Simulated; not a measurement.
# Sb4As2Se4, BLYP: a self-consistent calculation at fixed positions

Program: an electronic-structure code (development build), plane waves with its own PAW datasets. The cell is a known structure type with other elements put in, at an estimated volume. It was generated, and needn't be a real material.

## Input

Lengths are in Å, energies in eV and positions fractional. Keys for the starting density, mixing and convergence are left out.

```yaml
crystal:
  lattice:
    - [0.0, 4.007503, 0.0]
    - [5.44085, -2.003751, 0.0]
    - [-0.047738, 2.003751, -11.435038]
  atoms:
    - { symbol: Sb, position: [0.9548, 0.7341, 0.8245] }
    - { symbol: Sb, position: [0.0452, 0.2659, 0.1755] }
    - { symbol: Sb, position: [0.8119, 0.2259, 0.6021] }
    - { symbol: Sb, position: [0.1881, 0.7741, 0.3979] }
    - { symbol: As, position: [0.3942, 0.7728, 0.9844] }
    - { symbol: As, position: [0.6058, 0.2272, 0.0156] }
    - { symbol: Se, position: [0.2114, 0.1852, 0.7624] }
    - { symbol: Se, position: [0.7886, 0.8148, 0.2376] }
    - { symbol: Se, position: [0.5937, 0.779, 0.5916] }
    - { symbol: Se, position: [0.4063, 0.221, 0.4084] }
kpoints:
  mp_grid: { grid: [5, 4, 2], shift: [0.0, 0.0, 0.0] }
magnetization:
  spin_polarized: false
scf:
  occupations: { method: fermi_dirac, width: 0.036 }
  lower_state_search: "off"
hamiltonian:
  pseudopotentials: { kind: paw }
  xc: blyp
basis:
  ecutwfc: 420
```

## Result

- Free energy: -57658.7938 eV per cell, -5765.8794 eV per atom (its zero depends on the PAW datasets)
- Energy extrapolated to zero smearing: -57658.7929 eV per cell
- Valence electrons: 154
- k-points at the start of the run: 22
- Spin: not polarised

Electrons near each atom are the smooth valence density's integral over a sphere (radii in Å: Sb 1.40, As 1.40, Se 1.40). The spheres may overlap, only waves up to 11 Å⁻¹ are summed, and the values aren't ionic charges.

| Atom | Electrons |
|---|---|
| Sb 1 | 13.08 |
| Sb 2 | 13.08 |
| Sb 3 | 13.08 |
| Sb 4 | 13.08 |
| As 5 | 13.98 |
| As 6 | 13.98 |
| Se 7 | 15.09 |
| Se 8 | 15.09 |
| Se 9 | 15.14 |
| Se 10 | 15.14 |

Long-wave Fourier components of the smooth valence density, as its integral over the cell times exp(-iG·r), in electrons:

| h k l | d, Å | Re | Im |
|---|---|---|---|
| 0 0 1 | 11.435 | -4.73 | 0.00 |
| 0 0 2 | 5.718 | 1.66 | 0.00 |
| 0 1 0 | 5.441 | 21.1 | 0.00 |
| 0 1 -1 | 4.921 | -4.43 | 0.00 |
| 0 1 1 | 4.905 | -2.91 | 0.00 |
| 0 1 -2 | 3.950 | 12.9 | 0.00 |
| 0 1 2 | 3.933 | -17.9 | 0.00 |
| 0 0 3 | 3.812 | 6.64 | 0.00 |
| 1 0 0 | 3.712 | -4.73 | 0.00 |
| 1 -1 1 | 3.712 | -4.73 | 0.00 |
| 1 0 1 | 3.710 | 3.58 | 0.00 |
| 1 -1 0 | 3.710 | 3.58 | 0.00 |
| 1 0 -1 | 3.374 | 0.96 | 0.00 |
| 1 -1 2 | 3.374 | 0.97 | 0.00 |

This state isn't known to be the ground state.
